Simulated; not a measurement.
# CaN8Ge6, r2SCAN: a self-consistent calculation at fixed positions

Program: an electronic-structure code (development build), plane waves with its own PAW datasets. The cell is a known structure type with other elements put in, at an estimated volume. It was generated, and needn't be a real material.

## Input

Lengths are in Å, energies in eV and positions fractional. Keys for the starting density, mixing and convergence are left out.

```yaml
crystal:
  lattice:
    - [0.0, 0.0, 4.867624]
    - [3.982003, -4.694251, 2.433812]
    - [3.982003, 4.694251, -2.433812]
  atoms:
    - { symbol: Ca, position: [0.6592, 0.5, 0.5] }
    - { symbol: "N", position: [0.1106, 0.1839, 0.8161] }
    - { symbol: "N", position: [0.4784, 0.8161, 0.1839] }
    - { symbol: "N", position: [0.9911, 0.9848, 0.379] }
    - { symbol: "N", position: [0.5969, 0.0152, 0.621] }
    - { symbol: "N", position: [0.9911, 0.621, 0.0152] }
    - { symbol: "N", position: [0.5969, 0.379, 0.9848] }
    - { symbol: Ge, position: [0.7667, 0.873, 0.127] }
    - { symbol: Ge, position: [0.5127, 0.127, 0.873] }
    - { symbol: Ge, position: [0.30852, 0.04305, 0.36389] }
    - { symbol: Ge, position: [0.98768, 0.95695, 0.63611] }
    - { symbol: Ge, position: [0.30852, 0.63611, 0.95695] }
    - { symbol: Ge, position: [0.98768, 0.36389, 0.04305] }
    - { symbol: "N", position: [0.2144, 0.7087, 0.7087] }
    - { symbol: "N", position: [0.2144, 0.2913, 0.2913] }
kpoints:
  mp_grid: { grid: [4, 3, 3], shift: [0.5, 0.5, 0.5] }
magnetization:
  spin_polarized: false
scf:
  occupations: { method: fermi_dirac }
  lower_state_search: "off"
hamiltonian:
  pseudopotentials: { kind: paw }
  xc: r2scan
basis:
  ecutwfc: 500
```

## Result

- Free energy: -30719.2834 eV per cell, -2047.9522 eV per atom (its zero depends on the PAW datasets)
- Energy extrapolated to zero smearing: -30719.2834 eV per cell
- Valence electrons: 134
- k-points at the start of the run: 12
- Spin: not polarised

Electrons near each atom are the smooth valence density's integral over a sphere (radii in Å: Ca 1.40, N 1.02, Ge 1.40). The spheres may overlap, only waves up to 11 Å⁻¹ are summed, and the values aren't ionic charges.

| Atom | Electrons |
|---|---|
| Ca 1 | 8.19 |
| N 2 | 5.38 |
| N 3 | 5.38 |
| N 4 | 5.42 |
| N 5 | 5.42 |
| N 6 | 5.42 |
| N 7 | 5.42 |
| Ge 8 | 14.67 |
| Ge 9 | 14.67 |
| Ge 10 | 15.20 |
| Ge 11 | 15.20 |
| Ge 12 | 15.20 |
| Ge 13 | 15.20 |
| N 14 | 5.30 |
| N 15 | 5.30 |

Long-wave Fourier components of the smooth valence density, as its integral over the cell times exp(-iG·r), in electrons:

| h k l | d, Å | Re | Im |
|---|---|---|---|
| 0 0 1 | 6.073 | 20.6 | 0.00 |
| 0 1 0 | 6.073 | 20.6 | 0.00 |
| 0 1 -1 | 4.694 | -23.7 | 0.00 |
| 1 0 0 | 4.321 | 2.88 | -7.60 |
| 1 1 -1 | 4.321 | 2.88 | -7.60 |
| 1 0 -1 | 4.153 | -3.82 | 1.94 |
| 1 1 0 | 4.153 | -3.82 | 1.94 |
| 0 1 1 | 3.982 | -17.7 | 0.00 |
| 1 0 1 | 3.111 | -0.06 | 0.87 |
| 1 1 -2 | 3.111 | -0.06 | 0.87 |
| 1 2 -1 | 3.111 | -0.06 | 0.87 |
| 1 -1 0 | 3.111 | -0.06 | 0.87 |
| 0 0 2 | 3.037 | 15.2 | 0.00 |
| 0 2 0 | 3.037 | 15.2 | 0.00 |

This state isn't known to be the ground state.
